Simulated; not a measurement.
# K4H4O4, a composed functional: a self-consistent calculation at fixed positions

Program: an electronic-structure code (development build), plane waves with its own PAW datasets. The cell is strained, with displaced atoms. It was generated, and needn't be a real material.

## Input

Lengths are in Å, energies in eV and positions fractional. Keys for the starting density, mixing and convergence are left out.

```yaml
crystal:
  lattice:
    - [5.591204, -0.143804, -0.12072]
    - [-0.096032, 4.088061, 0.041668]
    - [-2.692766, 0.141974, 7.364714]
  atoms:
    - { symbol: K, position: [0.76313, 0.256078, 0.057449] }
    - { symbol: K, position: [0.739422, 0.75676, 0.440463] }
    - { symbol: K, position: [0.236128, 0.743425, 0.939885] }
    - { symbol: K, position: [0.262763, 0.240538, 0.55996] }
    - { symbol: H, position: [0.30607, 0.137282, 0.237953] }
    - { symbol: H, position: [0.194627, 0.636728, 0.263801] }
    - { symbol: H, position: [0.692855, 0.863854, 0.762661] }
    - { symbol: H, position: [0.807752, 0.364888, 0.737381] }
    - { symbol: O, position: [0.444835, 0.261748, 0.210985] }
    - { symbol: O, position: [0.055167, 0.764089, 0.288846] }
    - { symbol: O, position: [0.555568, 0.735381, 0.790106] }
    - { symbol: O, position: [0.948224, 0.239305, 0.711483] }
kpoints:
  mp_grid: { grid: [4, 5, 3], shift: [0.0, 0.0, 0.0] }
magnetization:
  spin_polarized: false
scf:
  occupations: { method: fermi_dirac, width: 0.1172 }
  lower_state_search: "off"
hamiltonian:
  pseudopotentials: { kind: paw }
  xc: { exchange: pbe, correlation: lda }
basis:
  ecutwfc: 420
```

## Result

- Free energy: -8606.3734 eV per cell, -717.1978 eV per atom (its zero depends on the PAW datasets)
- Energy extrapolated to zero smearing: -8606.3734 eV per cell
- Valence electrons: 64
- k-points at the start of the run: 31
- Spin: not polarised

Electrons near each atom are the smooth valence density's integral over a sphere (radii in Å: K 1.40, H 0.66, O 0.95). The spheres may overlap, only waves up to 11 Å⁻¹ are summed, and the values aren't ionic charges.

| Atom | Electrons |
|---|---|
| K 1 | 7.89 |
| K 2 | 7.89 |
| K 3 | 7.90 |
| K 4 | 7.90 |
| H 5 | 1.03 |
| H 6 | 0.92 |
| H 7 | 1.02 |
| H 8 | 0.91 |
| O 9 | 5.80 |
| O 10 | 5.76 |
| O 11 | 5.80 |
| O 12 | 5.75 |

Long-wave Fourier components of the smooth valence density, as its integral over the cell times exp(-iG·r), in electrons:

| h k l | d, Å | Re | Im |
|---|---|---|---|
| 0 0 1 | 7.304 | 0.10 | 0.13 |
| 1 0 -1 | 5.231 | -3.29 | 0.04 |
| 1 0 0 | 5.207 | 0.19 | -0.10 |
| 0 1 0 | 4.084 | 0.07 | -0.01 |
| 1 0 -2 | 3.683 | 0.25 | 0.22 |
| 1 0 1 | 3.659 | -3.45 | 0.12 |
| 0 0 2 | 3.652 | -3.13 | 0.22 |
| 0 1 1 | 3.594 | -1.17 | -0.19 |
| 0 1 -1 | 3.536 | -1.26 | 0.14 |
| 1 -1 -1 | 3.305 | -0.81 | 0.18 |
| 1 -1 0 | 3.276 | 0.94 | -0.21 |
| 1 1 0 | 3.154 | 0.69 | -0.08 |
| 1 1 -1 | 3.139 | 0.51 | 0.07 |
| 1 -1 -2 | 2.801 | -0.40 | 0.02 |

This state isn't known to be the ground state.
